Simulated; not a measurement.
# As2Ni2Ce, PBE +U: a self-consistent calculation at fixed positions

Program: an electronic-structure code (development build), plane waves with its own PAW datasets. The cell is a known structure type with other elements put in, at an estimated volume. It was generated, and needn't be a real material.

## Input

Lengths are in Å, energies in eV and positions fractional. Keys for the starting density, mixing and convergence are left out.

```yaml
crystal:
  lattice:
    - [2.1127402, 3.6593691, 0.0]
    - [-2.1127402, 3.6593691, 0.0]
    - [0.0, 0.0, 6.96314257]
  atoms:
    - { symbol: As, position: [0.3333, 0.3334, 0.26] }
    - { symbol: As, position: [0.6667, 0.6666, 0.74] }
    - { symbol: Ni, position: [0.3333, 0.3334, 0.62], spin: 2.0 }
    - { symbol: Ni, position: [0.6667, 0.6666, 0.38], spin: 2.0 }
    - { symbol: Ce, position: [0.0, 0.0, 0.0], spin: 1.0 }
kpoints:
  mp_grid: { grid: [5, 5, 3], shift: [0.0, 0.0, 0.5] }
magnetization:
  spin_polarized: true
scf:
  occupations: { method: fermi_dirac }
hamiltonian:
  pseudopotentials: { kind: paw }
  xc: pbe
  hubbard:
    projectors: all-electron-ortho-atomic
    sites: [{ species: Ce, l: f, u_eff: 3.39 }]
basis:
  ecutwfc: 420
```

## Result

- Free energy: -27969.4905 eV per cell, -5593.8981 eV per atom (its zero depends on the PAW datasets)
- Energy extrapolated to zero smearing: -27969.4085 eV per cell
- Valence electrons: 78
- k-points at the start of the run: 38 (the crystal's symmetry wasn't imposed)
- Spin: collinear
- Total spin moment of the cell: about 1.1 μB

Electrons near each atom are the smooth valence density's integral over a sphere (radii in Å: As 1.40, Ni 1.38, Ce 1.40). The spheres may overlap, only waves up to 11 Å⁻¹ are summed, and the values aren't ionic charges. The spin moments are the program's own, from other spheres that don't overlap.

| Atom | Electrons | Spin moment, μB |
|---|---|---|
| As 1 | 14.18 | 0.00 |
| As 2 | 14.18 | 0.00 |
| Ni 3 | 17.38 | 0.04 |
| Ni 4 | 17.38 | 0.04 |
| Ce 5 | 9.29 | 0.98 |

Eigenvalues of the Hubbard occupation matrices (spin up; spin down):

- Ce 5 4f: 0.00 0.01 0.01 0.01 0.01 0.02 0.98; 0.00 0.00 0.01 0.01 0.01 0.01 0.01

Long-wave Fourier components of the smooth valence density, as the integral over the cell of the density times exp(-iG·r), in electrons:

| h k l | d, Å | Re | Im |
|---|---|---|---|
| 0 0 1 | 6.963 | -16.7 | 0.00 |
| 0 1 0 | 3.659 | -20.0 | 0.00 |
| 1 0 0 | 3.659 | -20.0 | 0.00 |
| 1 1 0 | 3.659 | -20.0 | 0.00 |
| 0 0 2 | 3.482 | -14.3 | 0.00 |
| 0 1 1 | 3.239 | 14.4 | 0.00 |
| 0 1 -1 | 3.239 | 17.5 | 0.00 |
| 1 0 1 | 3.239 | 14.4 | 0.00 |
| 1 0 -1 | 3.239 | 17.5 | 0.00 |
| 1 1 1 | 3.239 | 17.5 | 0.00 |
| 1 1 -1 | 3.239 | 14.4 | 0.00 |
| 0 1 2 | 2.522 | -8.20 | 0.00 |
| 0 1 -2 | 2.522 | 30.8 | 0.00 |
| 1 0 2 | 2.522 | -8.21 | 0.00 |

This state isn't known to be the ground state. An open f shell has many self-consistent states, and a run often ends in a higher one.
